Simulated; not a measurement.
# Zn2C2O6, r2SCAN: a self-consistent calculation at fixed positions

Program: an electronic-structure code (development build), plane waves with its own PAW datasets. The cell is strained, with displaced atoms. It was generated, and needn't be a real material.

## Input

Lengths are in Å, energies in eV and positions fractional. Keys for the starting density, mixing and convergence are left out.

```yaml
crystal:
  lattice:
    - [4.616041, -0.017262, -0.014286]
    - [-2.322969, 4.047916, 0.027272]
    - [-2.328381, 1.380079, 4.928107]
  atoms:
    - { symbol: Zn, position: [0.020404, 0.021254, 0.977867] }
    - { symbol: Zn, position: [0.493895, 0.518869, 0.488167] }
    - { symbol: C, position: [0.274612, 0.763264, 0.770285] }
    - { symbol: C, position: [0.757668, 0.245058, 0.27396] }
    - { symbol: O, position: [0.533075, 0.739256, 0.7494] }
    - { symbol: O, position: [0.253479, 0.048771, 0.764337] }
    - { symbol: O, position: [0.969784, 0.478976, 0.753519] }
    - { symbol: O, position: [0.485115, 0.257096, 0.243864] }
    - { symbol: O, position: [0.754116, 0.95772, 0.256414] }
    - { symbol: O, position: [0.000645, 0.509387, 0.246596] }
kpoints:
  mp_grid: { grid: [5, 5, 4], shift: [0.0, 0.0, 0.0] }
magnetization:
  spin_polarized: false
scf:
  occupations: { method: fermi_dirac, width: 0.0649 }
  lower_state_search: "off"
hamiltonian:
  pseudopotentials: { kind: paw }
  xc: r2scan
basis:
  ecutwfc: 500
```

## Result

- Free energy: -10564.6434 eV per cell, -1056.4643 eV per atom (its zero depends on the PAW datasets)
- Energy extrapolated to zero smearing: -10564.6434 eV per cell
- Valence electrons: 68
- k-points at the start of the run: 51
- Spin: not polarised

Electrons near each atom are the smooth valence density's integral over a sphere (radii in Å: Zn 1.40, C 1.06, O 0.95). The spheres may overlap, only waves up to 11 Å⁻¹ are summed, and the values aren't ionic charges.

| Atom | Electrons |
|---|---|
| Zn 1 | 11.67 |
| Zn 2 | 11.52 |
| C 3 | 5.25 |
| C 4 | 6.37 |
| O 5 | 5.97 |
| O 6 | 5.94 |
| O 7 | 5.91 |
| O 8 | 6.12 |
| O 9 | 5.92 |
| O 10 | 6.18 |

Long-wave Fourier components of the smooth valence density, as the integral over the cell of the density times exp(-iG·r), in electrons:

| h k l | d, Å | Re | Im |
|---|---|---|---|
| 0 0 1 | 4.914 | 0.56 | 0.56 |
| 1 -1 -1 | 3.889 | 0.01 | -3.53 |
| 0 1 0 | 3.886 | -0.66 | -0.75 |
| 1 0 0 | 3.856 | -0.24 | 0.03 |
| 0 1 1 | 3.557 | 7.49 | -0.21 |
| 1 -1 0 | 3.514 | 8.40 | 1.09 |
| 1 0 -1 | 3.513 | 5.84 | -3.29 |
| 1 -1 -2 | 2.731 | 23.3 | -1.12 |
| 0 1 -1 | 2.709 | 24.1 | -3.54 |
| 1 0 1 | 2.708 | 25.5 | -0.55 |
| 0 0 2 | 2.457 | -11.4 | 4.75 |
| 0 1 2 | 2.393 | 0.53 | 2.28 |
| 1 0 -2 | 2.373 | -0.70 | -3.58 |
| 1 -1 1 | 2.366 | -0.12 | -0.73 |

This state isn't known to be the ground state.
